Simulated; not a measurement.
# Cu6Ge3Ba2, r2SCAN with spin-orbit coupling: a self-consistent calculation at fixed positions

Program: an electronic-structure code (development build), plane waves with its own PAW datasets. The cell is a known structure type with other elements put in, at an estimated volume. It was generated, and needn't be a real material.

## Input

Lengths are in Å, energies in eV and positions fractional. Keys for the starting density, mixing and convergence are left out.

```yaml
crystal:
  lattice:
    - [7.766746, 0.0, 0.0]
    - [-3.883373, 6.726202, 0.0]
    - [0.0, 0.0, 4.180792]
  atoms:
    - { symbol: Cu, position: [0.188, 0.0, 0.0] }
    - { symbol: Cu, position: [0.812, 0.812, 0.0] }
    - { symbol: Cu, position: [0.0, 0.188, 0.0] }
    - { symbol: Ge, position: [0.3775, 0.0, 0.5] }
    - { symbol: Ge, position: [0.6225, 0.6225, 0.5] }
    - { symbol: Ge, position: [0.0, 0.3775, 0.5] }
    - { symbol: Ba, position: [0.3333, 0.6667, 0.0] }
    - { symbol: Ba, position: [0.6667, 0.3333, 0.0] }
    - { symbol: Cu, position: [0.7089, 0.0, 0.5] }
    - { symbol: Cu, position: [0.2911, 0.2911, 0.5] }
    - { symbol: Cu, position: [0.0, 0.7089, 0.5] }
kpoints:
  mp_grid: { grid: [3, 3, 4], shift: [0.0, 0.0, 0.5] }
magnetization:
  noncollinear: true
  spin_orbit: true
scf:
  occupations: { method: fermi_dirac, width: 0.0105 }
hamiltonian:
  pseudopotentials: { kind: paw_fr }
  xc: r2scan
basis:
  ecutwfc: 500
```

## Result

- Free energy: -64580.3002 eV per cell, -5870.9364 eV per atom (its zero depends on the PAW datasets)
- Energy extrapolated to zero smearing: -64580.2980 eV per cell
- Valence electrons: 176
- k-points at the start of the run: 8
- Spin: spinor wavefunctions, with every site's spin moment under 0.01 μB

Electrons near each atom are the smooth valence density's integral over a sphere (radii in Å: Cu 1.40, Ge 1.40, Ba 1.40). The spheres may overlap, only waves up to 11 Å⁻¹ are summed, and the values aren't ionic charges.

| Atom | Electrons |
|---|---|
| Cu 1 | 18.48 |
| Cu 2 | 18.48 |
| Cu 3 | 18.48 |
| Ge 4 | 13.07 |
| Ge 5 | 13.07 |
| Ge 6 | 13.07 |
| Ba 7 | 7.43 |
| Ba 8 | 7.43 |
| Cu 9 | 18.33 |
| Cu 10 | 18.33 |
| Cu 11 | 18.33 |

Long-wave Fourier components of the smooth valence density, as its integral over the cell times exp(-iG·r), in electrons:

| h k l | d, Å | Re | Im |
|---|---|---|---|
| 1 0 0 | 6.726 | 26.9 | 0.00 |
| 0 1 0 | 6.726 | 26.9 | 0.00 |
| 1 -1 0 | 6.726 | 26.9 | 0.00 |
| 0 0 1 | 4.181 | -23.1 | 0.00 |
| 1 1 0 | 3.883 | -26.8 | -5.86 |
| 1 -2 0 | 3.883 | -26.8 | -5.86 |
| 2 -1 0 | 3.883 | -26.8 | 5.86 |
| 0 1 1 | 3.551 | 20.0 | 0.00 |
| 0 1 -1 | 3.551 | 20.0 | 0.00 |
| 1 0 1 | 3.551 | 20.0 | 0.00 |
| 1 0 -1 | 3.551 | 20.0 | 0.00 |
| 1 -1 1 | 3.551 | 20.0 | 0.00 |
| 1 -1 -1 | 3.551 | 20.0 | 0.00 |
| 2 0 0 | 3.363 | -10.9 | 0.00 |

This state isn't known to be the ground state.
